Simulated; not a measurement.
# Au3Se2Sn2, a composed functional: a self-consistent calculation at fixed positions

Program: an electronic-structure code (development build), plane waves with its own PAW datasets. The cell is a known structure type with other elements put in, at an estimated volume. It was generated, and needn't be a real material.

## Input

Lengths are in Å, energies in eV and positions fractional. Keys for the starting density, mixing and convergence are left out.

```yaml
crystal:
  lattice:
    - [2.889639, 5.004997, 0.0]
    - [-2.889639, 5.004997, 0.0]
    - [0.0, -3.336661, 4.72038]
  atoms:
    - { symbol: Au, position: [0.0, 0.0, 0.5] }
    - { symbol: Au, position: [0.5, 0.0, 0.5] }
    - { symbol: Au, position: [0.0, 0.5, 0.5] }
    - { symbol: Se, position: [0.283, 0.283, 0.849] }
    - { symbol: Se, position: [0.717, 0.717, 0.151] }
    - { symbol: Sn, position: [0.5, 0.5, 0.5] }
    - { symbol: Sn, position: [0.0, 0.0, 0.0] }
kpoints:
  mp_grid: { grid: [4, 4, 4], shift: [0.0, 0.0, 0.0] }
magnetization:
  spin_polarized: false
scf:
  occupations: { method: fermi_dirac, width: 0.0206 }
  lower_state_search: "off"
hamiltonian:
  pseudopotentials: { kind: paw }
  xc: { exchange: r2scan, correlation: pbesol }
basis:
  ecutwfc: 500
```

## Result

- Free energy: -62592.7488 eV per cell, -8941.8213 eV per atom (its zero depends on the PAW datasets)
- Energy extrapolated to zero smearing: -62592.7460 eV per cell
- Valence electrons: 117
- k-points at the start of the run: 13
- Spin: not polarised

Electrons near each atom are the smooth valence density's integral over a sphere (radii in Å: Au 1.40, Se 1.40, Sn 1.40). The spheres may overlap, only waves up to 11 Å⁻¹ are summed, and the values aren't ionic charges.

| Atom | Electrons |
|---|---|
| Au 1 | 18.28 |
| Au 2 | 18.28 |
| Au 3 | 18.28 |
| Se 4 | 15.57 |
| Se 5 | 15.57 |
| Sn 6 | 12.25 |
| Sn 7 | 12.21 |

Long-wave Fourier components of the smooth valence density, as its integral over the cell times exp(-iG·r), in electrons:

| h k l | d, Å | Re | Im |
|---|---|---|---|
| 0 0 1 | 4.720 | -30.6 | 0.00 |
| 1 0 0 | 4.719 | 9.88 | 0.00 |
| 1 1 -1 | 4.719 | 9.88 | 0.00 |
| 0 1 0 | 4.719 | 9.88 | 0.00 |
| 1 0 -1 | 4.087 | -17.5 | 0.00 |
| 0 1 -1 | 4.087 | -17.5 | 0.00 |
| 1 1 0 | 4.087 | -17.5 | 0.00 |
| 0 1 1 | 2.890 | 18.7 | 0.00 |
| 1 0 1 | 2.890 | 18.7 | 0.00 |
| 1 1 -2 | 2.890 | 18.7 | 0.00 |
| 1 -1 0 | 2.890 | 25.5 | 0.00 |
| 2 1 -1 | 2.890 | 25.5 | 0.00 |
| 1 2 -1 | 2.890 | 25.5 | 0.00 |
| 0 1 -2 | 2.465 | -6.93 | 0.00 |

This state isn't known to be the ground state.
